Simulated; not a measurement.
# Ga2Gd, r2SCAN with spin-orbit coupling: a self-consistent calculation at fixed positions

Program: an electronic-structure code (development build), plane waves with its own PAW datasets. The cell is a known structure type with other elements put in, at an estimated volume. It was generated, and needn't be a real material.

## Input

Lengths are in Å, energies in eV and positions fractional. Keys for the starting density, mixing and convergence are left out.

```yaml
crystal:
  lattice:
    - [4.31962, 0.0, 0.0]
    - [-2.15981, 3.740903, 0.0]
    - [0.0, 0.0, 4.084747]
  atoms:
    - { symbol: Ga, position: [0.3333, 0.6667, 0.5] }
    - { symbol: Ga, position: [0.6666, 0.3333, 0.5] }
    - { symbol: Gd, position: [0.0, 0.0, 0.0], spin: 7, spin_axis: [1.0, 0.0, 0.0] }
kpoints:
  mp_grid: { grid: [5, 5, 5], shift: [0.0, 0.0, 0.0] }
magnetization:
  noncollinear: true
  spin_orbit: true
scf:
  occupations: { method: methfessel_paxton, width: 0.0134 }
hamiltonian:
  pseudopotentials: { kind: paw_fr }
  xc: r2scan
basis:
  ecutwfc: 500
```

## Result

- Free energy: -16905.1223 eV per cell, -5635.0408 eV per atom (its zero depends on the PAW datasets)
- Energy extrapolated to zero smearing: -16905.1223 eV per cell
- Valence electrons: 44
- k-points at the start of the run: 35
- Spin: spinor wavefunctions
- Total spin moment of the cell: about (7.1, 0.0, 0.0) μB

Electrons near each atom are the smooth valence density's integral over a sphere (radii in Å: Ga 1.40, Gd 1.40). The spheres may overlap, only waves up to 11 Å⁻¹ are summed, and the values aren't ionic charges. The spin moments are the program's own, under a smooth weight round each atom that overlaps its neighbours', so an atom can show some of a neighbour's spin and they needn't add up to the total.

| Atom | Electrons | Spin moment (x, y, z), μB |
|---|---|---|
| Ga 1 | 12.27 | -0.03, 0.00, 0.00 |
| Ga 2 | 12.27 | -0.03, 0.00, 0.00 |
| Gd 3 | 15.69 | 6.75, 0.00, 0.00 |

Long-wave Fourier components of the smooth valence density, as its integral over the cell times exp(-iG·r), in electrons:

| h k l | d, Å | Re | Im |
|---|---|---|---|
| 0 0 1 | 4.085 | -8.07 | 0.00 |
| 0 1 0 | 3.741 | 1.99 | 0.00 |
| 1 0 0 | 3.741 | 1.99 | 0.00 |
| 1 -1 0 | 3.741 | 1.99 | 0.00 |
| 0 1 1 | 2.759 | 18.2 | 0.00 |
| 0 1 -1 | 2.759 | 18.2 | 0.00 |
| 1 0 1 | 2.759 | 18.2 | 0.00 |
| 1 0 -1 | 2.759 | 18.2 | 0.00 |
| 1 -1 1 | 2.759 | 18.2 | 0.00 |
| 1 -1 -1 | 2.759 | 18.2 | 0.00 |
| 1 1 0 | 2.160 | 21.9 | 0.00 |
| 1 -2 0 | 2.160 | 21.9 | 0.00 |
| 2 -1 0 | 2.160 | 21.9 | 0.01 |
| 0 0 2 | 2.042 | 20.7 | 0.00 |

This state isn't known to be the ground state.
